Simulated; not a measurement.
# PbSb4SnRb2, PBE0: a self-consistent calculation at fixed positions

Program: an electronic-structure code (development build), plane waves with its own PAW datasets. The cell is a known structure type with other elements put in, then strained and with its atoms displaced. It was generated, and needn't be a real material.

## Input

Lengths are in Å, energies in eV and positions fractional. Keys for the starting density, mixing and convergence are left out.

```yaml
crystal:
  lattice:
    - [-4.281629, 4.260762, 3.760127]
    - [4.330813, -4.015081, 3.52587]
    - [4.302691, 4.036143, -3.467234]
  atoms:
    - { symbol: Pb, position: [0.980578, 0.974453, 0.98814] }
    - { symbol: Sb, position: [0.39764, 0.39956, 0.342001] }
    - { symbol: Sb, position: [0.604329, 0.953444, 0.004336] }
    - { symbol: Sb, position: [0.091285, 0.096121, 0.660964] }
    - { symbol: Sb, position: [0.90303, 0.560345, 0.992876] }
    - { symbol: Sn, position: [0.498722, 0.510323, 0.99592] }
    - { symbol: Rb, position: [0.989077, 0.502081, 0.486461] }
    - { symbol: Rb, position: [0.497082, 0.997689, 0.483281] }
kpoints:
  mp_grid: { grid: [2, 2, 2], shift: [0, 0, 0] }
magnetization:
  spin_polarized: false
scf:
  occupations: { method: fermi_dirac }
hamiltonian:
  pseudopotentials: { kind: paw }
  xc: pbe0
basis:
  ecutwfc: 420
```

## Result

The hybrid ran on the mesh above. Its free energy and density were then corrected to a 3×3×3 mesh, by adding the change that a PBE run showed between the two meshes.

- Free energy: -50424.8318 eV per cell, -6303.1040 eV per atom (its zero depends on the PAW datasets)
- Valence electrons: 106
- k-points at the start of the run: 8
- Spin: not polarised

Electrons near each atom are the smooth valence density's integral over a sphere (radii in Å: Pb 1.40, Sb 1.40, Sn 1.40, Rb 1.40). The spheres may overlap, only waves up to 11 Å⁻¹ are summed, and the values aren't ionic charges.

| Atom | Electrons |
|---|---|
| Pb 1 | 12.27 |
| Sb 2 | 13.09 |
| Sb 3 | 13.17 |
| Sb 4 | 13.12 |
| Sb 5 | 13.18 |
| Sn 6 | 12.31 |
| Rb 7 | 7.50 |
| Rb 8 | 7.50 |

Long-wave Fourier components of the smooth valence density, as its integral over the cell times exp(-iG·r), in electrons:

| h k l | d, Å | Re | Im |
|---|---|---|---|
| 0 0 1 | 5.989 | 21.2 | 0.17 |
| 1 -1 0 | 5.964 | 20.4 | 0.06 |
| 1 0 0 | 5.662 | 0.48 | 2.14 |
| 0 1 0 | 5.599 | 0.17 | -3.57 |
| 1 0 -1 | 5.526 | 0.57 | 4.74 |
| 0 1 -1 | 5.287 | 0.38 | 1.63 |
| 1 -1 -1 | 4.316 | 6.62 | -1.77 |
| 1 -1 1 | 4.141 | 7.28 | 2.42 |
| 1 1 -1 | 3.636 | -11.7 | 0.88 |
| 0 1 1 | 3.455 | -0.62 | 27.7 |
| 1 0 1 | 3.422 | -1.00 | 33.0 |
| 2 -1 -1 | 3.411 | -0.25 | -27.0 |
| 2 -1 0 | 3.396 | 0.06 | -31.2 |
| 1 -2 0 | 3.355 | -1.91 | 27.6 |

This state isn't known to be the ground state.
